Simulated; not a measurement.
# Fe2O2, r2SCAN: a self-consistent calculation at fixed positions

Program: an electronic-structure code (development build), plane waves with its own PAW datasets. The cell is a known structure type with other elements put in, at an estimated volume. It was generated, and needn't be a real material.

## Input

Lengths are in Å, energies in eV and positions fractional. Keys for the starting density, mixing and convergence are left out.

```yaml
crystal:
  lattice:
    - [4.43432077, 2.21716038, 2.21716038]
    - [2.21716038, 4.43432077, 2.21716038]
    - [2.21716038, 2.21716038, 4.43432077]
  atoms:
    - { symbol: Fe, position: [0.0, 0.0, 0.0], spin: 4.0 }
    - { symbol: Fe, position: [0.5, 0.5, 0.5], spin: 4.0 }
    - { symbol: O, position: [0.25, 0.25, 0.25] }
    - { symbol: O, position: [0.75, 0.75, 0.75] }
kpoints:
  mp_grid: { grid: [7, 7, 7], shift: [0.0, 0.0, 0.0] }
magnetization:
  spin_polarized: true
scf:
  occupations: { method: fermi_dirac }
hamiltonian:
  pseudopotentials: { kind: paw }
  xc: r2scan
basis:
  ecutwfc: 500
```

## Result

- Free energy: -10108.3961 eV per cell, -2527.0990 eV per atom (its zero depends on the PAW datasets)
- Energy extrapolated to zero smearing: -10108.3623 eV per cell
- Valence electrons: 44
- k-points at the start of the run: 172 (the crystal's symmetry wasn't imposed)
- Spin: collinear
- Total spin moment of the cell: about 8.0 μB

Electrons near each atom are the smooth valence density's integral over a sphere (radii in Å: Fe 1.40, O 0.95). The spheres may overlap, only waves up to 11 Å⁻¹ are summed, and the values aren't ionic charges. The spin moments are the program's own, from other spheres that don't overlap.

| Atom | Electrons | Spin moment, μB |
|---|---|---|
| Fe 1 | 15.22 | 3.56 |
| Fe 2 | 15.22 | 3.56 |
| O 3 | 5.68 | 0.27 |
| O 4 | 5.68 | 0.27 |

Long-wave Fourier components of the smooth valence density, as its integral over the cell times exp(-iG·r), in electrons:

| h k l | d, Å | Re | Im |
|---|---|---|---|
| 0 1 1 | 2.560 | 12.6 | 0.00 |
| 1 1 0 | 2.560 | 12.6 | 0.00 |
| 1 0 1 | 2.560 | 12.5 | 0.00 |
| 2 2 2 | 2.560 | 12.6 | 0.00 |
| 1 1 2 | 2.217 | 25.4 | 0.00 |
| 1 2 1 | 2.217 | 25.4 | 0.00 |
| 2 1 1 | 2.217 | 25.4 | 0.00 |
| 0 1 -1 | 1.568 | 16.6 | 0.00 |
| 1 0 -1 | 1.568 | 16.9 | 0.00 |
| 1 -1 0 | 1.568 | 16.6 | 0.00 |
| 2 3 3 | 1.568 | 16.9 | 0.00 |
| 3 2 3 | 1.568 | 16.6 | 0.00 |
| 3 3 2 | 1.568 | 16.9 | 0.00 |
| 0 0 2 | 1.337 | 7.37 | 0.00 |

This state isn't known to be the ground state.
